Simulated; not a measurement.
# Pd4Sb4Te4, PBE: a self-consistent calculation at fixed positions

Program: an electronic-structure code (development build), plane waves with its own PAW datasets. The cell is strained, with displaced atoms. It was generated, and needn't be a real material.

## Input

Lengths are in Å, energies in eV and positions fractional. Keys for the starting density, mixing and convergence are left out.

```yaml
crystal:
  lattice:
    - [6.462723, -0.000563, -0.001645]
    - [-0.000563, 6.486557, -0.006453]
    - [-0.001645, -0.006453, 6.474316]
  atoms:
    - { symbol: Pd, position: [0.025037, 0.013692, 0.955987] }
    - { symbol: Pd, position: [0.509938, 0.005401, 0.421708] }
    - { symbol: Pd, position: [0.525106, 0.493901, 0.996503] }
    - { symbol: Pd, position: [0.983075, 0.486451, 0.514343] }
    - { symbol: Sb, position: [0.597187, 0.616527, 0.63444] }
    - { symbol: Sb, position: [0.834631, 0.340966, 0.085487] }
    - { symbol: Sb, position: [0.143288, 0.838733, 0.3963] }
    - { symbol: Sb, position: [0.427369, 0.119251, 0.917491] }
    - { symbol: Te, position: [0.389656, 0.393559, 0.402166] }
    - { symbol: Te, position: [0.14907, 0.596513, 0.812123] }
    - { symbol: Te, position: [0.895282, 0.171319, 0.591636] }
    - { symbol: Te, position: [0.634584, 0.860383, 0.144938] }
kpoints:
  mp_grid: { grid: [3, 3, 3], shift: [0.0, 0.5, 0.5] }
magnetization:
  spin_polarized: false
scf:
  occupations: { method: fermi_dirac, width: 0.0198 }
  lower_state_search: "off"
hamiltonian:
  pseudopotentials: { kind: paw }
  xc: pbe
basis:
  ecutwfc: 420
```

## Result

- Free energy: -81745.5358 eV per cell, -6812.1280 eV per atom (its zero depends on the PAW datasets)
- Energy extrapolated to zero smearing: -81745.5325 eV per cell
- Valence electrons: 196
- k-points at the start of the run: 14
- Spin: not polarised

Electrons near each atom are the smooth valence density's integral over a sphere (radii in Å: Pd 1.40, Sb 1.40, Te 1.40). The spheres may overlap, only waves up to 11 Å⁻¹ are summed, and the values aren't ionic charges.

| Atom | Electrons |
|---|---|
| Pd 1 | 17.29 |
| Pd 2 | 17.74 |
| Pd 3 | 17.77 |
| Pd 4 | 18.02 |
| Sb 5 | 13.30 |
| Sb 6 | 13.25 |
| Sb 7 | 13.07 |
| Sb 8 | 13.17 |
| Te 9 | 14.31 |
| Te 10 | 14.29 |
| Te 11 | 14.44 |
| Te 12 | 14.54 |

Long-wave Fourier components of the smooth valence density, as its integral over the cell times exp(-iG·r), in electrons:

| h k l | d, Å | Re | Im |
|---|---|---|---|
| 0 1 0 | 6.487 | -7.08 | -6.28 |
| 0 0 1 | 6.474 | -4.30 | 1.67 |
| 1 0 0 | 6.463 | -8.36 | 4.32 |
| 0 1 -1 | 4.587 | 6.01 | 9.83 |
| 1 -1 0 | 4.579 | -7.86 | 4.12 |
| 1 1 0 | 4.578 | 9.17 | -4.68 |
| 0 1 1 | 4.578 | 9.66 | -18.5 |
| 1 0 -1 | 4.575 | -14.0 | -9.76 |
| 1 0 1 | 4.573 | -2.30 | 23.0 |
| 1 1 -1 | 3.741 | 17.4 | -13.8 |
| 1 -1 1 | 3.740 | 22.6 | -2.75 |
| 1 -1 -1 | 3.736 | 27.0 | -10.8 |
| 1 1 1 | 3.735 | 21.4 | 5.87 |
| 0 2 0 | 3.243 | 41.1 | 0.22 |

This state isn't known to be the ground state.
